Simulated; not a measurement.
# PtSn, PBE: a self-consistent calculation at fixed positions

Program: an electronic-structure code (development build), plane waves with its own PAW datasets. The system is an isolated atom, molecule or cluster in a periodic box.

## Input

Lengths are in Å, energies in eV and positions fractional. Keys for the starting density, mixing and convergence are left out.

```yaml
crystal:
  lattice:
    - [9.606313, 0.0, 0.0]
    - [0.0, 10.926673, 0.0]
    - [0.0, 0.0, 10.910938]
  atoms:
    - { symbol: Pt, position: [0.673943, 0.984108, 0.319467] }
    - { symbol: Sn, position: [0.690371, 0.240876, 0.16994] }
kpoints:
  mp_grid: { grid: [1, 1, 1], shift: [0.0, 0.0, 0.0] }
magnetization:
  spin_polarized: false
scf:
  occupations: { method: fermi_dirac }
  lower_state_search: "off"
hamiltonian:
  pseudopotentials: { kind: paw }
  xc: pbe
basis:
  ecutwfc: 420
```

## Result

- Free energy: -18540.9504 eV per cell, -9270.4752 eV per atom (its zero depends on the PAW datasets)
- Energy extrapolated to zero smearing: -18540.8237 eV per cell
- Valence electrons: 32
- k-points at the start of the run: 1
- Spin: not polarised

Electrons near each atom are the smooth valence density's integral over a sphere (radii in Å: Pt 1.40, Sn 1.40). The spheres may overlap, only waves up to 11 Å⁻¹ are summed, and the values aren't ionic charges.

| Atom | Electrons |
|---|---|
| Pt 1 | 16.52 |
| Sn 2 | 11.88 |

Long-wave Fourier components of the smooth valence density, as its integral over the cell times exp(-iG·r), in electrons:

| h k l | d, Å | Re | Im |
|---|---|---|---|
| 0 1 0 | 10.927 | 18.2 | -11.3 |
| 0 0 1 | 10.911 | -1.09 | -27.3 |
| 1 0 0 | 9.606 | -12.6 | 27.3 |
| 0 1 1 | 7.721 | -16.1 | -22.4 |
| 0 1 -1 | 7.721 | 2.68 | 9.27 |
| 1 1 0 | 7.215 | 2.14 | 19.0 |
| 1 -1 0 | 7.215 | -17.8 | 11.5 |
| 1 0 1 | 7.210 | 24.3 | 10.1 |
| 1 0 -1 | 7.210 | -22.3 | -11.5 |
| 1 1 1 | 6.018 | 25.1 | -4.78 |
| 1 1 -1 | 6.018 | -7.72 | -1.80 |
| 1 -1 1 | 6.018 | 7.34 | 7.17 |
| 1 -1 -1 | 6.018 | -13.0 | -23.0 |
| 0 2 0 | 5.463 | 4.00 | 1.58 |

This state isn't known to be the ground state.
